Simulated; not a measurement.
# Mn2Cr4S8Se, r2SCAN: a self-consistent calculation at fixed positions

Program: an electronic-structure code (development build), plane waves with its own PAW datasets. The cell is a crystal's, with a point defect. It was generated, and needn't be a real material.

## Input

Lengths are in Å, energies in eV and positions fractional. Keys for the starting density, mixing and convergence are left out.

```yaml
crystal:
  lattice:
    - [-0.115446, 5.360776, 5.26805]
    - [5.271638, -0.012139, 5.164743]
    - [5.289833, 5.275664, -0.030334]
  atoms:
    - { symbol: Mn, position: [0.986132, 0.015907, 0.983706] }
    - { symbol: Mn, position: [0.259706, 0.258743, 0.224174] }
    - { symbol: Cr, position: [0.662941, 0.637965, 0.607773] }
    - { symbol: Cr, position: [0.143379, 0.602085, 0.622606] }
    - { symbol: Cr, position: [0.600765, 0.63165, 0.137531] }
    - { symbol: Cr, position: [0.644112, 0.129622, 0.63348] }
    - { symbol: S, position: [0.412102, 0.346153, 0.388879] }
    - { symbol: S, position: [0.376187, 0.908665, 0.838979] }
    - { symbol: S, position: [0.374696, 0.404071, 0.835359] }
    - { symbol: S, position: [0.854324, 0.392527, 0.876524] }
    - { symbol: S, position: [0.842776, 0.400722, 0.385034] }
    - { symbol: S, position: [0.884005, 0.867444, 0.831855] }
    - { symbol: S, position: [0.372815, 0.870125, 0.343691] }
    - { symbol: S, position: [0.855051, 0.875009, 0.404625] }
    - { symbol: Se, position: [0.006448, 0.588015, 0.394715] }
kpoints:
  mp_grid: { grid: [3, 3, 3], shift: [0.0, 0.0, 0.5] }
magnetization:
  spin_polarized: false
scf:
  occupations: { method: fermi_dirac }
  lower_state_search: "off"
hamiltonian:
  pseudopotentials: { kind: paw }
  xc: r2scan
total_charge: -1
basis:
  ecutwfc: 500
```

## Result

- Free energy: -34048.4296 eV per cell, -2269.8953 eV per atom (its zero depends on the PAW datasets)
- Energy extrapolated to zero smearing: -34047.9880 eV per cell
- Valence electrons: 151
- k-points at the start of the run: 14
- Spin: not polarised

Electrons near each atom are the smooth valence density's integral over a sphere (radii in Å: Mn 1.40, Cr 1.40, S 1.32, Se 1.40). The spheres may overlap, only waves up to 11 Å⁻¹ are summed, and the values aren't ionic charges.

| Atom | Electrons |
|---|---|
| Mn 1 | 14.28 |
| Mn 2 | 14.28 |
| Cr 3 | 13.52 |
| Cr 4 | 13.22 |
| Cr 5 | 12.98 |
| Cr 6 | 13.17 |
| S 7 | 5.36 |
| S 8 | 5.26 |
| S 9 | 5.37 |
| S 10 | 5.39 |
| S 11 | 5.48 |
| S 12 | 5.36 |
| S 13 | 5.34 |
| S 14 | 6.01 |
| Se 15 | 16.04 |

Long-wave Fourier components of the smooth valence density, as its integral over the cell times exp(-iG·r), in electrons:

| h k l | d, Å | Re | Im |
|---|---|---|---|
| 1 0 0 | 6.234 | 8.14 | 7.23 |
| 0 0 1 | 6.103 | -17.7 | -1.44 |
| 0 1 0 | 6.073 | -17.8 | 10.3 |
| 1 1 1 | 6.056 | 7.82 | -5.39 |
| 0 1 1 | 5.337 | 17.5 | 0.03 |
| 1 0 1 | 5.323 | -13.3 | -6.79 |
| 1 1 0 | 5.230 | -12.3 | 9.48 |
| 1 -1 0 | 3.803 | 12.4 | -3.43 |
| 1 0 -1 | 3.783 | 13.6 | -2.54 |
| 2 1 1 | 3.756 | 35.7 | 8.03 |
| 1 1 2 | 3.735 | 13.7 | -3.14 |
| 0 1 -1 | 3.706 | 26.4 | -17.4 |
| 1 2 1 | 3.689 | 12.8 | 9.08 |
| 1 -1 -1 | 3.254 | 34.8 | 24.3 |

This state isn't known to be the ground state.
